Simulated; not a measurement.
# S2TlCo2, PBE: a self-consistent calculation at fixed positions

Program: an electronic-structure code (development build), plane waves with its own PAW datasets. The cell is strained, with displaced atoms. It was generated, and needn't be a real material.

## Input

Lengths are in Å, energies in eV and positions fractional. Keys for the starting density, mixing and convergence are left out.

```yaml
crystal:
  lattice:
    - [-0.02842, 3.87276, -0.012506]
    - [3.804985, -0.02842, 0.00191]
    - [1.884975, 1.943826, -6.6932]
  atoms:
    - { symbol: S, position: [0.346516, 0.330032, 0.303443] }
    - { symbol: S, position: [0.648752, 0.653011, 0.696098] }
    - { symbol: Tl, position: [0.011662, 0.997795, 0.007704] }
    - { symbol: Co, position: [0.754794, 0.244057, 0.510761] }
    - { symbol: Co, position: [0.248902, 0.743694, 0.499603] }
kpoints:
  mp_grid: { grid: [5, 5, 3], shift: [0.0, 0.0, 0.0] }
magnetization:
  spin_polarized: false
scf:
  occupations: { method: fermi_dirac }
  lower_state_search: "off"
hamiltonian:
  pseudopotentials: { kind: paw }
  xc: pbe
basis:
  ecutwfc: 420
```

## Result

- Free energy: -23501.8583 eV per cell, -4700.3717 eV per atom (its zero depends on the PAW datasets)
- Energy extrapolated to zero smearing: -23501.7388 eV per cell
- Valence electrons: 59
- k-points at the start of the run: 38
- Spin: not polarised

Electrons near each atom are the smooth valence density's integral over a sphere (radii in Å: S 1.32, Tl 1.40, Co 1.39). The spheres may overlap, only waves up to 11 Å⁻¹ are summed, and the values aren't ionic charges.

| Atom | Electrons |
|---|---|
| S 1 | 5.37 |
| S 2 | 5.42 |
| Tl 3 | 11.15 |
| Co 4 | 16.80 |
| Co 5 | 16.79 |

Long-wave Fourier components of the smooth valence density, as the integral over the cell of the density times exp(-iG·r), in electrons:

| h k l | d, Å | Re | Im |
|---|---|---|---|
| 0 0 1 | 6.688 | -23.9 | 0.49 |
| 1 0 1 | 3.726 | 2.80 | -1.01 |
| 1 0 0 | 3.713 | 4.79 | -0.68 |
| 0 1 0 | 3.660 | 4.61 | -0.08 |
| 0 1 1 | 3.659 | 4.95 | -0.51 |
| 0 0 2 | 3.344 | 29.2 | -2.48 |
| 1 0 2 | 2.933 | 13.6 | -1.22 |
| 1 0 -1 | 2.914 | 11.8 | -0.10 |
| 0 1 -1 | 2.896 | 10.5 | 0.59 |
| 0 1 2 | 2.893 | 9.35 | -0.24 |
| 1 -1 0 | 2.734 | -13.4 | 0.49 |
| 1 1 1 | 2.694 | -13.4 | -0.22 |
| 1 -1 1 | 2.535 | 27.0 | -2.60 |
| 1 -1 -1 | 2.526 | 27.5 | -0.58 |

This state isn't known to be the ground state. Spin polarisation was switched off, and a magnetic state may lie much lower.
